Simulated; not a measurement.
# Pb2Sb2O4Cl2, PBE: a self-consistent calculation at fixed positions

Program: an electronic-structure code (development build), plane waves with its own PAW datasets. The cell is strained, with displaced atoms. It was generated, and needn't be a real material.

## Input

Lengths are in Å, energies in eV and positions fractional. Keys for the starting density, mixing and convergence are left out.

```yaml
crystal:
  lattice:
    - [5.489822, 0.006754, -0.137422]
    - [2.73753, -6.184958, -0.081063]
    - [0.133621, -0.010991, -5.11411]
  atoms:
    - { symbol: Pb, position: [0.343789, 0.260814, 0.77232] }
    - { symbol: Pb, position: [0.61882, 0.765174, 0.285534] }
    - { symbol: Sb, position: [0.099463, 0.873712, 0.733223] }
    - { symbol: Sb, position: [0.917557, 0.140622, 0.294394] }
    - { symbol: O, position: [0.211454, 0.969385, 0.996228] }
    - { symbol: O, position: [0.782264, 0.996338, 0.517824] }
    - { symbol: O, position: [0.827751, 0.967161, 0.008995] }
    - { symbol: O, position: [0.258615, 0.002034, 0.433189] }
    - { symbol: Cl, position: [0.74466, 0.555892, 0.754032] }
    - { symbol: Cl, position: [0.275558, 0.472044, 0.271933] }
kpoints:
  mp_grid: { grid: [4, 3, 4], shift: [0.5, 0.5, 0.5] }
magnetization:
  spin_polarized: false
scf:
  occupations: { method: fermi_dirac }
  lower_state_search: "off"
hamiltonian:
  pseudopotentials: { kind: paw }
  xc: pbe
basis:
  ecutwfc: 420
```

## Result

- Free energy: -41207.4195 eV per cell, -4120.7420 eV per atom (its zero depends on the PAW datasets)
- Energy extrapolated to zero smearing: -41207.4195 eV per cell
- Valence electrons: 96
- k-points at the start of the run: 24
- Spin: not polarised

Electrons near each atom are the smooth valence density's integral over a sphere (radii in Å: Pb 1.40, Sb 1.40, O 0.95, Cl 1.28). The spheres may overlap, only waves up to 11 Å⁻¹ are summed, and the values aren't ionic charges.

| Atom | Electrons |
|---|---|
| Pb 1 | 11.79 |
| Pb 2 | 12.01 |
| Sb 3 | 14.29 |
| Sb 4 | 13.99 |
| O 5 | 5.92 |
| O 6 | 5.92 |
| O 7 | 5.80 |
| O 8 | 5.89 |
| Cl 9 | 6.23 |
| Cl 10 | 6.22 |

Long-wave Fourier components of the smooth valence density, as its integral over the cell times exp(-iG·r), in electrons:

| h k l | d, Å | Re | Im |
|---|---|---|---|
| 0 1 0 | 6.188 | 28.0 | 2.64 |
| 0 0 1 | 5.109 | -5.46 | -1.26 |
| 1 0 0 | 5.019 | 9.74 | -3.15 |
| 1 1 0 | 5.009 | 8.97 | -2.33 |
| 0 1 1 | 3.948 | -1.69 | -1.81 |
| 0 1 -1 | 3.932 | -2.20 | 2.23 |
| 1 1 1 | 3.667 | -10.4 | 1.34 |
| 1 0 1 | 3.664 | 13.4 | -1.25 |
| 1 0 -1 | 3.502 | -12.4 | -4.73 |
| 1 1 -1 | 3.493 | 9.52 | 2.68 |
| 1 -1 0 | 3.301 | 21.7 | 1.19 |
| 1 2 0 | 3.293 | 25.1 | -1.51 |
| 0 2 0 | 3.094 | 6.62 | 5.18 |
| 1 2 1 | 2.812 | -31.7 | 8.67 |

This state isn't known to be the ground state.
